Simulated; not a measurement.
# CdSe, PBE: a self-consistent calculation at fixed positions

Program: an electronic-structure code (development build), plane waves with its own PAW datasets. The cell is a known structure type with other elements put in, then strained and with its atoms displaced. It was generated, and needn't be a real material.

## Input

Lengths are in Å, energies in eV and positions fractional. Keys for the starting density, mixing and convergence are left out.

```yaml
crystal:
  lattice:
    - [0.069298, 3.244504, 3.16181]
    - [3.335226, -0.034738, 3.265846]
    - [3.26682, 3.280134, 0.033668]
  atoms:
    - { symbol: Cd, position: [0.0944, 0.90114, 0.971461] }
    - { symbol: Se, position: [0.186179, 0.264531, 0.268705] }
kpoints:
  mp_grid: { grid: [5, 5, 5], shift: [0.0, 0.0, 0.5] }
magnetization:
  spin_polarized: false
scf:
  occupations: { method: fermi_dirac }
  lower_state_search: "off"
hamiltonian:
  pseudopotentials: { kind: paw }
  xc: pbe
basis:
  ecutwfc: 420
```

## Result

- Free energy: -13724.2897 eV per cell, -6862.1448 eV per atom (its zero depends on the PAW datasets)
- Energy extrapolated to zero smearing: -13724.2892 eV per cell
- Valence electrons: 36
- k-points at the start of the run: 63
- Spin: not polarised

Electrons near each atom are the smooth valence density's integral over a sphere (radii in Å: Cd 1.40, Se 1.40). The spheres may overlap, only waves up to 11 Å⁻¹ are summed, and the values aren't ionic charges.

| Atom | Electrons |
|---|---|
| Cd 1 | 18.62 |
| Se 2 | 14.96 |

Long-wave Fourier components of the smooth valence density, as its integral over the cell times exp(-iG·r), in electrons:

| h k l | d, Å | Re | Im |
|---|---|---|---|
| 0 1 0 | 3.830 | 11.3 | -3.57 |
| 1 1 1 | 3.775 | 12.5 | 15.3 |
| 0 0 1 | 3.722 | 13.4 | -9.56 |
| 1 0 0 | 3.668 | 17.2 | -19.6 |
| 1 0 1 | 3.279 | 1.96 | -8.92 |
| 0 1 1 | 3.264 | -1.35 | 12.5 |
| 1 1 0 | 3.194 | 3.20 | -3.05 |
| 1 2 1 | 2.333 | 16.3 | 9.03 |
| 1 1 2 | 2.314 | 19.0 | 4.79 |
| 0 1 -1 | 2.313 | 18.7 | 4.90 |
| 1 -1 0 | 2.312 | 11.6 | -6.09 |
| 2 1 1 | 2.264 | 17.1 | 0.80 |
| 1 0 -1 | 2.236 | 15.0 | -3.14 |
| 0 2 1 | 1.992 | 3.62 | 16.5 |

This state isn't known to be the ground state.
